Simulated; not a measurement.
# Pr2Ir2O6, PBE: a self-consistent calculation at fixed positions

Program: an electronic-structure code (development build), plane waves with its own PAW datasets. The cell is a known structure type with other elements put in, then strained and with its atoms displaced. It was generated, and needn't be a real material.

## Input

Lengths are in Å, energies in eV and positions fractional. Keys for the starting density, mixing and convergence are left out.

```yaml
crystal:
  lattice:
    - [2.80213, 1.492644, 4.361859]
    - [-2.612571, 1.55535, 4.220837]
    - [0.149084, -3.39652, 4.417041]
  atoms:
    - { symbol: Pr, position: [0.255756, 0.249866, 0.257166] }
    - { symbol: Pr, position: [0.745064, 0.750535, 0.74744] }
    - { symbol: Ir, position: [0.99467, 0.01112, 0.004708] }
    - { symbol: Ir, position: [0.492853, 0.504234, 0.501066] }
    - { symbol: O, position: [0.691203, 0.816001, 0.256202] }
    - { symbol: O, position: [0.241844, 0.695905, 0.814678] }
    - { symbol: O, position: [0.788421, 0.26357, 0.692981] }
    - { symbol: O, position: [0.305745, 0.206104, 0.747392] }
    - { symbol: O, position: [0.747794, 0.306262, 0.196337] }
    - { symbol: O, position: [0.19403, 0.747277, 0.302113] }
kpoints:
  mp_grid: { grid: [4, 4, 4], shift: [0.0, 0.5, 0.0] }
magnetization:
  spin_polarized: false
scf:
  occupations: { method: fermi_dirac }
  lower_state_search: "off"
hamiltonian:
  pseudopotentials: { kind: paw }
  xc: pbe
basis:
  ecutwfc: 420
```

## Result

- Free energy: -41144.3110 eV per cell, -4114.4311 eV per atom (its zero depends on the PAW datasets)
- Energy extrapolated to zero smearing: -41143.8296 eV per cell
- Valence electrons: 96
- k-points at the start of the run: 32
- Spin: not polarised

Electrons near each atom are the smooth valence density's integral over a sphere (radii in Å: Pr 1.40, Ir 1.40, O 0.95). The spheres may overlap, only waves up to 11 Å⁻¹ are summed, and the values aren't ionic charges.

| Atom | Electrons |
|---|---|
| Pr 1 | 10.45 |
| Pr 2 | 10.43 |
| Ir 3 | 17.03 |
| Ir 4 | 17.06 |
| O 5 | 5.83 |
| O 6 | 5.83 |
| O 7 | 5.76 |
| O 8 | 5.85 |
| O 9 | 5.89 |
| O 10 | 5.77 |

Long-wave Fourier components of the smooth valence density, as its integral over the cell times exp(-iG·r), in electrons:

| h k l | d, Å | Re | Im |
|---|---|---|---|
| 0 0 1 | 4.676 | -0.54 | -0.48 |
| 1 0 0 | 4.446 | -1.01 | -0.02 |
| 0 1 0 | 4.386 | -0.56 | -0.76 |
| 1 1 1 | 4.325 | 1.29 | -1.00 |
| 1 0 1 | 3.984 | 18.0 | 0.04 |
| 1 1 0 | 3.824 | 17.7 | 0.88 |
| 0 1 1 | 3.769 | 17.7 | -1.85 |
| 0 1 -1 | 2.828 | 19.3 | 0.60 |
| 1 0 -1 | 2.777 | 19.4 | 0.74 |
| 1 1 2 | 2.773 | 20.8 | -1.93 |
| 1 -1 0 | 2.704 | 17.7 | 1.00 |
| 2 1 1 | 2.694 | 19.7 | -0.04 |
| 1 2 1 | 2.600 | 18.8 | -0.25 |
| 1 0 2 | 2.448 | 11.1 | -0.45 |

This state isn't known to be the ground state.
